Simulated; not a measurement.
# Si8Nd, r2SCAN: a self-consistent calculation at fixed positions

Program: an electronic-structure code (development build), plane waves with its own PAW datasets. The system is an isolated atom, molecule or cluster in a periodic box.

## Input

Lengths are in Å, energies in eV and positions fractional. Keys for the starting density, mixing and convergence are left out.

```yaml
crystal:
  lattice:
    - [14.219563, 0.0, 0.0]
    - [0.0, 15.549806, 0.0]
    - [0.0, 0.0, 15.370625]
  atoms:
    - { symbol: Si, position: [0.416200611, 0.583557941, 0.659219682] }
    - { symbol: Si, position: [0.580840538, 0.620547267, 0.631275116] }
    - { symbol: Si, position: [0.368366188, 0.621579571, 0.407887891] }
    - { symbol: Si, position: [0.532364606, 0.663146519, 0.386648822] }
    - { symbol: Si, position: [0.46036412, 0.336853481, 0.616678008] }
    - { symbol: Si, position: [0.631633812, 0.377117485, 0.584890924] }
    - { symbol: Si, position: [0.41901487, 0.373893721, 0.365849623] }
    - { symbol: Si, position: [0.579914289, 0.403989142, 0.340780318] }
    - { symbol: Nd, position: [0.495034271, 0.493748889, 0.501824068] }
kpoints:
  mp_grid: { grid: [1, 1, 1], shift: [0.0, 0.0, 0.0] }
magnetization:
  spin_polarized: false
scf:
  occupations: { method: fermi_dirac }
hamiltonian:
  pseudopotentials: { kind: paw }
  xc: r2scan
basis:
  ecutwfc: 500
```

## Result

- Free energy: -12435.9015 eV per cell, -1381.7668 eV per atom (its zero depends on the PAW datasets)
- Energy extrapolated to zero smearing: -12435.5782 eV per cell
- Valence electrons: 46
- k-points at the start of the run: 1
- Spin: not polarised

Electrons near each atom are the smooth valence density's integral over a sphere (radii in Å: Si 1.40, Nd 1.40). The spheres may overlap, only waves up to 11 Å⁻¹ are summed, and the values aren't ionic charges.

| Atom | Electrons |
|---|---|
| Si 1 | 2.83 |
| Si 2 | 2.81 |
| Si 3 | 2.83 |
| Si 4 | 2.79 |
| Si 5 | 2.75 |
| Si 6 | 2.79 |
| Si 7 | 2.88 |
| Si 8 | 2.86 |
| Nd 9 | 11.52 |

Long-wave Fourier components of the smooth valence density, as its integral over the cell times exp(-iG·r), in electrons:

| h k l | d, Å | Re | Im |
|---|---|---|---|
| 0 1 0 | 15.550 | -34.7 | -0.90 |
| 0 0 1 | 15.371 | -34.8 | 0.00 |
| 1 0 0 | 14.220 | -38.9 | -0.65 |
| 0 1 1 | 10.931 | 26.7 | 0.48 |
| 0 1 -1 | 10.931 | 27.2 | 0.91 |
| 1 1 0 | 10.494 | 31.4 | 1.39 |
| 1 -1 0 | 10.494 | 28.0 | -0.20 |
| 1 0 1 | 10.438 | 28.5 | 0.47 |
| 1 0 -1 | 10.438 | 31.1 | 0.46 |
| 1 1 1 | 8.666 | -23.7 | -1.05 |
| 1 1 -1 | 8.666 | -25.8 | -1.07 |
| 1 -1 1 | 8.666 | -21.6 | 0.53 |
| 1 -1 -1 | 8.666 | -22.5 | -0.19 |
| 0 2 0 | 7.775 | 12.2 | 1.19 |

This state isn't known to be the ground state.
